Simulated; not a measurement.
# Au3RbSe2, PBE: a self-consistent calculation at fixed positions

Program: an electronic-structure code (development build), plane waves with its own PAW datasets. The cell is strained, with displaced atoms. It was generated, and needn't be a real material.

## Input

Lengths are in Å, energies in eV and positions fractional. Keys for the starting density, mixing and convergence are left out.

```yaml
crystal:
  lattice:
    - [6.237202, 0.003487, 0.061303]
    - [-3.115581, 5.254353, -0.056557]
    - [0.052397, -0.025567, 5.17804]
  atoms:
    - { symbol: Au, position: [0.493911, 0.010568, 0.031141] }
    - { symbol: Au, position: [0.021828, 0.507247, 0.971211] }
    - { symbol: Au, position: [0.453069, 0.479994, 0.974407] }
    - { symbol: Rb, position: [0.037813, 0.041131, 0.438537] }
    - { symbol: Se, position: [0.712226, 0.403104, 0.313179] }
    - { symbol: Se, position: [0.344928, 0.714097, 0.665369] }
kpoints:
  mp_grid: { grid: [4, 4, 4], shift: [0.5, 0.5, 0.5] }
magnetization:
  spin_polarized: false
scf:
  occupations: { method: fermi_dirac }
  lower_state_search: "off"
hamiltonian:
  pseudopotentials: { kind: paw }
  xc: pbe
basis:
  ecutwfc: 420
```

## Result

- Free energy: -53655.6539 eV per cell, -8942.6090 eV per atom (its zero depends on the PAW datasets)
- Energy extrapolated to zero smearing: -53655.6538 eV per cell
- Valence electrons: 98
- k-points at the start of the run: 32
- Spin: not polarised

Electrons near each atom are the smooth valence density's integral over a sphere (radii in Å: Au 1.40, Rb 1.40, Se 1.40). The spheres may overlap, only waves up to 11 Å⁻¹ are summed, and the values aren't ionic charges.

| Atom | Electrons |
|---|---|
| Au 1 | 17.86 |
| Au 2 | 17.97 |
| Au 3 | 17.83 |
| Rb 4 | 7.46 |
| Se 5 | 15.09 |
| Se 6 | 15.24 |

Long-wave Fourier components of the smooth valence density, as the integral over the cell of the density times exp(-iG·r), in electrons:

| h k l | d, Å | Re | Im |
|---|---|---|---|
| 1 0 0 | 5.366 | -20.2 | -7.08 |
| 1 -1 0 | 5.360 | -24.1 | -0.15 |
| 0 1 0 | 5.256 | -24.1 | 1.52 |
| 0 0 1 | 5.177 | 28.7 | -1.01 |
| 1 -1 1 | 3.766 | -31.6 | -0.83 |
| 1 0 1 | 3.749 | 6.93 | -6.88 |
| 0 1 -1 | 3.707 | 4.32 | -1.79 |
| 1 0 -1 | 3.704 | -33.1 | -2.46 |
| 1 -1 -1 | 3.683 | 6.68 | 4.56 |
| 0 1 1 | 3.670 | -29.8 | -6.33 |
| 2 -1 0 | 3.118 | 15.5 | -1.70 |
| 1 1 0 | 3.056 | 9.39 | -5.90 |
| 1 -2 0 | 3.053 | 10.9 | 9.63 |
| 2 -1 1 | 2.695 | -23.6 | -7.74 |

This state isn't known to be the ground state.
